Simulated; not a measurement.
# Li4O6Cr2, PBE: a self-consistent calculation at fixed positions

Program: an electronic-structure code (development build), plane waves with its own PAW datasets. The cell is a known structure type with other elements put in, at an estimated volume. It was generated, and needn't be a real material.

## Input

Lengths are in Å, energies in eV and positions fractional. Keys for the starting density, mixing and convergence are left out.

```yaml
crystal:
  lattice:
    - [2.626944, 4.386042, 0.0]
    - [2.626944, -4.386042, 0.0]
    - [2.012454, 0.0, -4.858969]
  atoms:
    - { symbol: Li, position: [0.733, 0.267, 0.75] }
    - { symbol: Li, position: [0.267, 0.733, 0.25] }
    - { symbol: O, position: [0.5, 0.0, 0.5] }
    - { symbol: O, position: [0.0, 0.5, 0.0] }
    - { symbol: Cr, position: [0.0919, 0.9081, 0.75], spin: 3.0 }
    - { symbol: Cr, position: [0.9081, 0.0919, 0.25], spin: 3.0 }
    - { symbol: O, position: [0.8394, 0.6762, 0.5221] }
    - { symbol: O, position: [0.3238, 0.1606, 0.9779] }
    - { symbol: O, position: [0.1606, 0.3238, 0.4779] }
    - { symbol: O, position: [0.6762, 0.8394, 0.0221] }
    - { symbol: Li, position: [0.4195, 0.5805, 0.75] }
    - { symbol: Li, position: [0.5805, 0.4195, 0.25] }
kpoints:
  mp_grid: { grid: [4, 4, 4], shift: [0.5, 0.5, 0.0] }
magnetization:
  spin_polarized: true
scf:
  occupations: { method: fermi_dirac }
hamiltonian:
  pseudopotentials: { kind: paw }
  xc: pbe
basis:
  ecutwfc: 420
```

## Result

- Free energy: -10986.5984 eV per cell, -915.5499 eV per atom (its zero depends on the PAW datasets)
- Energy extrapolated to zero smearing: -10986.5004 eV per cell
- Valence electrons: 76
- k-points at the start of the run: 22
- Spin: collinear
- Total spin moment of the cell: about 4.0 μB

Electrons near each atom are the smooth valence density's integral over a sphere (radii in Å: Li 1.40, O 0.95, Cr 1.40). The spheres may overlap, only waves up to 11 Å⁻¹ are summed, and the values aren't ionic charges. The spin moments are the program's own, from other spheres that don't overlap.

| Atom | Electrons | Spin moment, μB |
|---|---|---|
| Li 1 | 3.50 | 0.00 |
| Li 2 | 3.50 | 0.00 |
| O 3 | 5.64 | -0.07 |
| O 4 | 5.64 | -0.07 |
| Cr 5 | 13.52 | 1.87 |
| Cr 6 | 13.52 | 1.87 |
| O 7 | 5.61 | -0.07 |
| O 8 | 5.61 | -0.07 |
| O 9 | 5.61 | -0.07 |
| O 10 | 5.61 | -0.07 |
| Li 11 | 3.43 | 0.00 |
| Li 12 | 3.43 | 0.00 |

Long-wave Fourier components of the smooth valence density, as its integral over the cell times exp(-iG·r), in electrons:

| h k l | d, Å | Re | Im |
|---|---|---|---|
| 1 -1 0 | 4.386 | 7.39 | 0.00 |
| 0 1 0 | 4.247 | 14.9 | 0.00 |
| 1 0 0 | 4.247 | 14.9 | 0.00 |
| 0 1 1 | 3.912 | -9.69 | 0.00 |
| 1 0 1 | 3.912 | 9.69 | 0.00 |
| 1 -1 1 | 3.256 | 17.4 | 0.00 |
| 1 -1 -1 | 3.256 | -17.4 | 0.00 |
| 0 1 -1 | 2.771 | 7.48 | 0.00 |
| 1 0 -1 | 2.771 | -7.48 | 0.00 |
| 1 -2 0 | 2.505 | -1.70 | 0.00 |
| 2 -1 0 | 2.505 | -1.70 | 0.00 |
| 0 1 2 | 2.500 | -5.73 | 0.00 |
| 1 0 2 | 2.500 | -5.73 | 0.00 |
| 1 -2 -1 | 2.430 | 0.30 | 0.00 |

This state isn't known to be the ground state.
